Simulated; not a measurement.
# Li4P2Cu2, r2SCAN: a self-consistent calculation at fixed positions

Program: an electronic-structure code (development build), plane waves with its own PAW datasets. The cell matches entry 1528022 of the Crystallography Open Database, at 1.049 times its volume per atom.

## Input

Lengths are in Å, energies in eV and positions fractional. Keys for the starting density, mixing and convergence are left out.

```yaml
crystal:
  lattice:
    - [2.055222, 3.559746, 0.0]
    - [-2.055222, 3.559746, 0.0]
    - [0.0, 0.0, 7.848966]
  atoms:
    - { symbol: Li, position: [0.3333, 0.3334, 0.58] }
    - { symbol: Li, position: [0.6667, 0.6666, 0.42] }
    - { symbol: Li, position: [0.3333, 0.3334, 0.88] }
    - { symbol: Li, position: [0.6667, 0.6666, 0.12] }
    - { symbol: P, position: [0.3333, 0.3334, 0.24] }
    - { symbol: P, position: [0.6667, 0.6666, 0.76] }
    - { symbol: Cu, position: [0.0, 0.0, 0.229] }
    - { symbol: Cu, position: [0.0, 0.0, 0.771] }
kpoints:
  mp_grid: { grid: [5, 5, 3], shift: [0.0, 0.0, 0.0] }
magnetization:
  spin_polarized: false
scf:
  occupations: { method: fermi_dirac }
  lower_state_search: "off"
hamiltonian:
  pseudopotentials: { kind: paw }
  xc: r2scan
basis:
  ecutwfc: 500
```

## Result

- Free energy: -15605.8991 eV per cell, -1950.7374 eV per atom (its zero depends on the PAW datasets)
- Energy extrapolated to zero smearing: -15605.8873 eV per cell
- Valence electrons: 60
- k-points at the start of the run: 24
- Spin: not polarised

Electrons near each atom are the smooth valence density's integral over a sphere (radii in Å: Li 1.40, P 1.39, Cu 1.40). The spheres may overlap, only waves up to 11 Å⁻¹ are summed, and the values aren't ionic charges.

| Atom | Electrons |
|---|---|
| Li 1 | 2.71 |
| Li 2 | 2.71 |
| Li 3 | 3.00 |
| Li 4 | 3.00 |
| P 5 | 4.63 |
| P 6 | 4.63 |
| Cu 7 | 18.72 |
| Cu 8 | 18.72 |

Long-wave Fourier components of the smooth valence density, as the integral over the cell of the density times exp(-iG·r), in electrons:

| h k l | d, Å | Re | Im |
|---|---|---|---|
| 0 0 1 | 7.849 | 4.57 | 0.00 |
| 0 0 2 | 3.925 | -34.3 | 0.00 |
| 0 1 0 | 3.560 | 24.7 | 0.00 |
| 1 0 0 | 3.560 | 24.7 | 0.00 |
| 1 1 0 | 3.560 | 24.7 | 0.00 |
| 0 1 1 | 3.242 | 4.32 | 0.00 |
| 0 1 -1 | 3.242 | 3.89 | 0.00 |
| 1 1 1 | 3.242 | 3.89 | 0.00 |
| 1 1 -1 | 3.242 | 4.32 | 0.00 |
| 1 0 1 | 3.242 | 4.32 | 0.00 |
| 1 0 -1 | 3.242 | 3.89 | 0.00 |
| 0 1 2 | 2.637 | -25.9 | 0.00 |
| 0 1 -2 | 2.637 | -26.4 | 0.00 |
| 1 0 2 | 2.637 | -25.9 | 0.00 |

This state isn't known to be the ground state.
